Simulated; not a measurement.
# Sc2PdO3, PBE: a self-consistent calculation at fixed positions

Program: an electronic-structure code (development build), plane waves with its own PAW datasets. The cell is disordered. It was generated, and needn't be a real material.

## Input

Lengths are in Å, energies in eV and positions fractional. Keys for the starting density, mixing and convergence are left out.

```yaml
crystal:
  lattice:
    - [4.877503, -0.23985, 0.073305]
    - [-0.668559, 3.95714, 0.385777]
    - [0.818101, 0.316375, 4.316912]
  atoms:
    - { symbol: Sc, position: [0.098328, 0.141758, 0.147075] }
    - { symbol: Sc, position: [0.900737, 0.641461, 0.745439] }
    - { symbol: Pd, position: [0.523613, 0.04393, 0.67538] }
    - { symbol: O, position: [0.605305, 0.272046, 0.192791] }
    - { symbol: O, position: [0.374792, 0.652109, 0.24174] }
    - { symbol: O, position: [0.242161, 0.350724, 0.572007] }
kpoints:
  mp_grid: { grid: [4, 5, 4], shift: [0.0, 0.0, 0.5] }
magnetization:
  spin_polarized: false
scf:
  occupations: { method: fermi_dirac }
  lower_state_search: "off"
hamiltonian:
  pseudopotentials: { kind: paw }
  xc: pbe
basis:
  ecutwfc: 420
```

## Result

- Free energy: -12943.1903 eV per cell, -2157.1984 eV per atom (its zero depends on the PAW datasets)
- Energy extrapolated to zero smearing: -12943.1402 eV per cell
- Valence electrons: 58
- k-points at the start of the run: 40
- Spin: not polarised

Electrons near each atom are the smooth valence density's integral over a sphere (radii in Å: Sc 1.40, Pd 1.40, O 0.95). The spheres may overlap, only waves up to 11 Å⁻¹ are summed, and the values aren't ionic charges.

| Atom | Electrons |
|---|---|
| Sc 1 | 9.51 |
| Sc 2 | 9.55 |
| Pd 3 | 17.33 |
| O 4 | 5.50 |
| O 5 | 5.43 |
| O 6 | 5.58 |

Long-wave Fourier components of the smooth valence density, as its integral over the cell times exp(-iG·r), in electrons:

| h k l | d, Å | Re | Im |
|---|---|---|---|
| 1 0 0 | 4.642 | -8.85 | -3.46 |
| 0 0 1 | 4.246 | -4.36 | 6.65 |
| 0 1 0 | 3.873 | 6.67 | -8.69 |
| 1 0 1 | 3.574 | -0.36 | -1.63 |
| 1 -1 0 | 3.415 | -5.95 | -3.07 |
| 0 1 1 | 3.164 | -5.78 | 5.14 |
| 1 0 -1 | 2.823 | 12.5 | 4.09 |
| 1 -1 1 | 2.674 | 11.9 | -11.7 |
| 1 1 0 | 2.669 | -11.2 | 4.40 |
| 1 -1 -1 | 2.649 | -3.17 | 8.20 |
| 0 1 -1 | 2.632 | 3.73 | -4.20 |
| 1 1 1 | 2.582 | 0.09 | -28.0 |
| 2 0 0 | 2.321 | 8.98 | -3.08 |
| 2 0 1 | 2.271 | -5.06 | 3.16 |

This state isn't known to be the ground state.
